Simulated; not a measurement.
# CdF2, PBE: a self-consistent calculation at fixed positions

Program: an electronic-structure code (development build), plane waves with its own PAW datasets. The cell is a slab in vacuum. It was generated, and needn't be a real material.

## Input

Lengths are in Å, energies in eV and positions fractional. Keys for the starting density, mixing and convergence are left out.

```yaml
crystal:
  lattice:
    - [3.814616, 0.0, 0.0]
    - [0.044022, -5.324169, 0.0]
    - [0.0, 0.0, 9.573831]
  atoms:
    - { symbol: Cd, position: [0.249596, 0.255304, 0.093516] }
    - { symbol: F, position: [0.748434, 0.499651, 0.096569] }
    - { symbol: F, position: [0.752811, 0.990896, 0.093861] }
kpoints:
  mp_grid: { grid: [5, 4, 1], shift: [0.0, 0.0, 0.0] }
magnetization:
  spin_polarized: false
scf:
  occupations: { method: fermi_dirac }
  lower_state_search: "off"
hamiltonian:
  pseudopotentials: { kind: paw }
  xc: pbe
basis:
  ecutwfc: 420
```

## Result

- Free energy: -9870.4853 eV per cell, -3290.1618 eV per atom (its zero depends on the PAW datasets)
- Energy extrapolated to zero smearing: -9870.4853 eV per cell
- Valence electrons: 34
- k-points at the start of the run: 11
- Spin: not polarised

Electrons near each atom are the smooth valence density's integral over a sphere (radii in Å: Cd 1.40, F 0.96). The spheres may overlap, only waves up to 11 Å⁻¹ are summed, and the values aren't ionic charges.

| Atom | Electrons |
|---|---|
| Cd 1 | 18.35 |
| F 2 | 6.61 |
| F 3 | 6.59 |

Long-wave Fourier components of the smooth valence density, as its integral over the cell times exp(-iG·r), in electrons:

| h k l | d, Å | Re | Im |
|---|---|---|---|
| 0 0 1 | 9.574 | 27.2 | -18.3 |
| 0 1 0 | 5.324 | -0.56 | -16.5 |
| 0 0 2 | 4.787 | 11.2 | -27.4 |
| 0 1 1 | 4.653 | -9.25 | -12.9 |
| 0 1 -1 | 4.653 | 8.48 | -13.7 |
| 1 0 0 | 3.814 | 0.09 | -2.77 |
| 0 1 2 | 3.560 | -13.4 | -5.06 |
| 0 1 -2 | 3.560 | 13.4 | -6.13 |
| 1 0 1 | 3.544 | -1.31 | -2.36 |
| 1 0 -1 | 3.544 | 1.46 | -2.27 |
| 0 0 3 | 3.191 | -5.18 | -24.8 |
| 1 1 0 | 3.113 | -13.8 | 0.42 |
| 1 -1 0 | 3.089 | 14.1 | 0.47 |
| 1 0 2 | 2.983 | -2.14 | -1.23 |

This state isn't known to be the ground state.
